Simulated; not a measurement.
# Al6Zr2, PBE: a self-consistent calculation at fixed positions

Program: an electronic-structure code (development build), plane waves with its own PAW datasets. The cell is strained, with displaced atoms. It was generated, and needn't be a real material.

## Input

Lengths are in Å, energies in eV and positions fractional. Keys for the starting density, mixing and convergence are left out.

```yaml
crystal:
  lattice:
    - [-0.009621, 3.93784, -0.000197]
    - [3.962313, -0.009621, -0.049729]
    - [2.083815, 1.964536, -8.635655]
  atoms:
    - { symbol: Al, position: [0.771324, 0.27192, 0.544485] }
    - { symbol: Al, position: [0.229031, 0.649861, 0.516054] }
    - { symbol: Zr, position: [0.189365, 0.212428, 0.726367] }
    - { symbol: Zr, position: [0.905649, 0.851319, 0.237078] }
    - { symbol: Al, position: [0.582175, 0.967948, 0.012067] }
    - { symbol: Al, position: [0.038012, 0.525524, 0.042413] }
    - { symbol: Al, position: [0.416502, 0.421288, 0.261633] }
    - { symbol: Al, position: [0.641529, 0.687167, 0.706358] }
kpoints:
  mp_grid: { grid: [5, 5, 2], shift: [0.0, 0.0, 0.0] }
magnetization:
  spin_polarized: false
scf:
  occupations: { method: fermi_dirac }
  lower_state_search: "off"
hamiltonian:
  pseudopotentials: { kind: paw }
  xc: pbe
basis:
  ecutwfc: 420
```

## Result

- Free energy: -11590.0855 eV per cell, -1448.7607 eV per atom (its zero depends on the PAW datasets)
- Energy extrapolated to zero smearing: -11590.0419 eV per cell
- Valence electrons: 42
- k-points at the start of the run: 26
- Spin: not polarised

Electrons near each atom are the smooth valence density's integral over a sphere (radii in Å: Al 1.40, Zr 1.40). The spheres may overlap, only waves up to 11 Å⁻¹ are summed, and the values aren't ionic charges.

| Atom | Electrons |
|---|---|
| Al 1 | 2.77 |
| Al 2 | 2.80 |
| Zr 3 | 10.60 |
| Zr 4 | 10.46 |
| Al 5 | 2.25 |
| Al 6 | 2.41 |
| Al 7 | 2.39 |
| Al 8 | 2.53 |

Long-wave Fourier components of the smooth valence density, as its integral over the cell times exp(-iG·r), in electrons:

| h k l | d, Å | Re | Im |
|---|---|---|---|
| 0 0 1 | 8.609 | -1.61 | -0.08 |
| 0 0 2 | 4.304 | -13.7 | -6.49 |
| 0 1 1 | 3.882 | 13.7 | -0.07 |
| 0 1 0 | 3.840 | 3.92 | -0.56 |
| 1 0 1 | 3.839 | 9.88 | -1.84 |
| 1 0 0 | 3.838 | 7.96 | -2.22 |
| 0 1 2 | 3.299 | -5.74 | 0.28 |
| 1 0 2 | 3.247 | -7.07 | 0.41 |
| 1 0 -1 | 3.247 | -8.51 | 4.29 |
| 0 1 -1 | 3.223 | -9.91 | 3.64 |
| 0 0 3 | 2.870 | 1.52 | 0.61 |
| 1 -1 0 | 2.800 | 9.92 | -0.45 |
| 1 1 1 | 2.786 | 8.63 | -3.68 |
| 1 -1 -1 | 2.676 | 2.15 | -0.48 |

This state isn't known to be the ground state.
